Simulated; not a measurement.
# Se4In2Cd, PBE: a self-consistent calculation at fixed positions

Program: an electronic-structure code (development build), plane waves with its own PAW datasets. The cell is a known structure type with other elements put in, then strained and with its atoms displaced. It was generated, and needn't be a real material.

## Input

Lengths are in Å, energies in eV and positions fractional. Keys for the starting density, mixing and convergence are left out.

```yaml
crystal:
  lattice:
    - [0.114193, 5.801443, 0.024474]
    - [5.812122, 0.114193, 0.082957]
    - [2.880216, 2.933349, -5.42471]
  atoms:
    - { symbol: Se, position: [0.34783, 0.396704, 0.733465] }
    - { symbol: Se, position: [0.60138, 0.083033, 0.265801] }
    - { symbol: Se, position: [0.908422, 0.885475, 0.712914] }
    - { symbol: Se, position: [0.118307, 0.625153, 0.280226] }
    - { symbol: In, position: [0.746922, 0.231933, 0.497646] }
    - { symbol: Cd, position: [0.003147, 0.982081, 0.995491] }
    - { symbol: In, position: [0.506818, 0.513078, 0.008245] }
kpoints:
  mp_grid: { grid: [4, 4, 4], shift: [0.0, 0.0, 0.5] }
magnetization:
  spin_polarized: false
scf:
  occupations: { method: fermi_dirac }
  lower_state_search: "off"
hamiltonian:
  pseudopotentials: { kind: paw }
  xc: pbe
total_charge: 1
basis:
  ecutwfc: 420
```

## Result

- Free energy: -41337.1281 eV per cell, -5905.3040 eV per atom (its zero depends on the PAW datasets)
- Energy extrapolated to zero smearing: -41337.0603 eV per cell
- Valence electrons: 109
- k-points at the start of the run: 32
- Spin: not polarised

Electrons near each atom are the smooth valence density's integral over a sphere (radii in Å: Se 1.40, In 1.40, Cd 1.40). The spheres may overlap, only waves up to 11 Å⁻¹ are summed, and the values aren't ionic charges.

| Atom | Electrons |
|---|---|
| Se 1 | 14.91 |
| Se 2 | 15.02 |
| Se 3 | 15.11 |
| Se 4 | 15.03 |
| In 5 | 11.61 |
| Cd 6 | 18.92 |
| In 7 | 11.46 |

Long-wave Fourier components of the smooth valence density, as its integral over the cell times exp(-iG·r), in electrons:

| h k l | d, Å | Re | Im |
|---|---|---|---|
| 0 0 1 | 5.477 | 8.62 | -0.34 |
| 0 1 0 | 5.194 | 9.45 | -3.93 |
| 1 0 0 | 5.141 | 9.22 | 5.55 |
| 1 0 1 | 5.108 | 7.36 | -4.42 |
| 0 1 1 | 5.070 | 6.92 | 8.42 |
| 1 1 1 | 4.186 | 15.1 | -0.29 |
| 1 -1 0 | 4.025 | 14.9 | 2.09 |
| 1 1 0 | 3.369 | 28.4 | 46.7 |
| 1 1 2 | 3.284 | 33.5 | -43.0 |
| 1 -1 1 | 3.266 | 28.7 | 42.3 |
| 1 -1 -1 | 3.221 | 30.3 | -46.5 |
| 0 1 -1 | 3.132 | 2.99 | 9.69 |
| 1 0 -1 | 3.100 | 1.62 | -11.6 |
| 1 0 2 | 3.079 | 7.09 | 11.6 |

This state isn't known to be the ground state.
